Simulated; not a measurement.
# SnErAu, a composed functional: a self-consistent calculation at fixed positions

Program: an electronic-structure code (development build), plane waves with its own PAW datasets. The cell is a known structure type with other elements put in, at an estimated volume. It was generated, and needn't be a real material.

## Input

Lengths are in Å, energies in eV and positions fractional. Keys for the starting density, mixing and convergence are left out.

```yaml
crystal:
  lattice:
    - [0.0, 3.331196, 3.331196]
    - [3.331196, 0.0, 3.331196]
    - [3.331196, 3.331196, 0.0]
  atoms:
    - { symbol: Sn, position: [0.0, 0.0, 0.0] }
    - { symbol: Er, position: [0.5, 0.5, 0.5] }
    - { symbol: Au, position: [0.25, 0.25, 0.25] }
kpoints:
  mp_grid: { grid: [3, 3, 3], shift: [0, 0, 0] }
magnetization:
  spin_polarized: false
scf:
  occupations: { method: fermi_dirac, width: 0.0103 }
hamiltonian:
  pseudopotentials: { kind: paw }
  xc:
    exchange: pbe
    correlation: pbe
    exx: [{ coeff: 0.262, omega: 0.733 }, { coeff: 0.068 }]
basis:
  ecutwfc: 420
```

## Result

The hybrid ran on the mesh above. Its free energy and density were then corrected to a 5×5×5 mesh, by adding the change that a PBE run showed between the two meshes.

- Free energy: -31264.9979 eV per cell, -10421.6660 eV per atom (its zero depends on the PAW datasets)
- Valence electrons: 55
- Spin: not polarised

Electrons near each atom are the smooth valence density's integral over a sphere (radii in Å: Sn 1.40, Er 1.40, Au 1.40). The spheres may overlap, only waves up to 11 Å⁻¹ are summed, and the values aren't ionic charges.

| Atom | Electrons |
|---|---|
| Sn 1 | 12.29 |
| Er 2 | 20.09 |
| Au 3 | 18.04 |

Long-wave Fourier components of the smooth valence density, as its integral over the cell times exp(-iG·r), in electrons:

| h k l | d, Å | Re | Im |
|---|---|---|---|
| 0 1 0 | 3.846 | -6.88 | -14.1 |
| 1 0 0 | 3.846 | -6.88 | -14.1 |
| 0 0 1 | 3.846 | -6.90 | -14.0 |
| 1 1 1 | 3.846 | -6.90 | 14.0 |
| 0 1 1 | 3.331 | 11.6 | 0.00 |
| 1 0 1 | 3.331 | 11.6 | 0.00 |
| 1 1 0 | 3.331 | 11.7 | 0.00 |
| 1 -1 0 | 2.356 | 27.5 | 0.00 |
| 0 1 -1 | 2.356 | 27.5 | 0.00 |
| 1 0 -1 | 2.356 | 27.5 | 0.00 |
| 1 1 2 | 2.356 | 27.4 | 0.00 |
| 1 2 1 | 2.356 | 27.5 | 0.00 |
| 2 1 1 | 2.356 | 27.5 | 0.00 |
| 0 2 1 | 2.009 | -5.16 | 6.99 |

A later search on this cell and these settings reached a lower state, so the state above isn't the ground state.
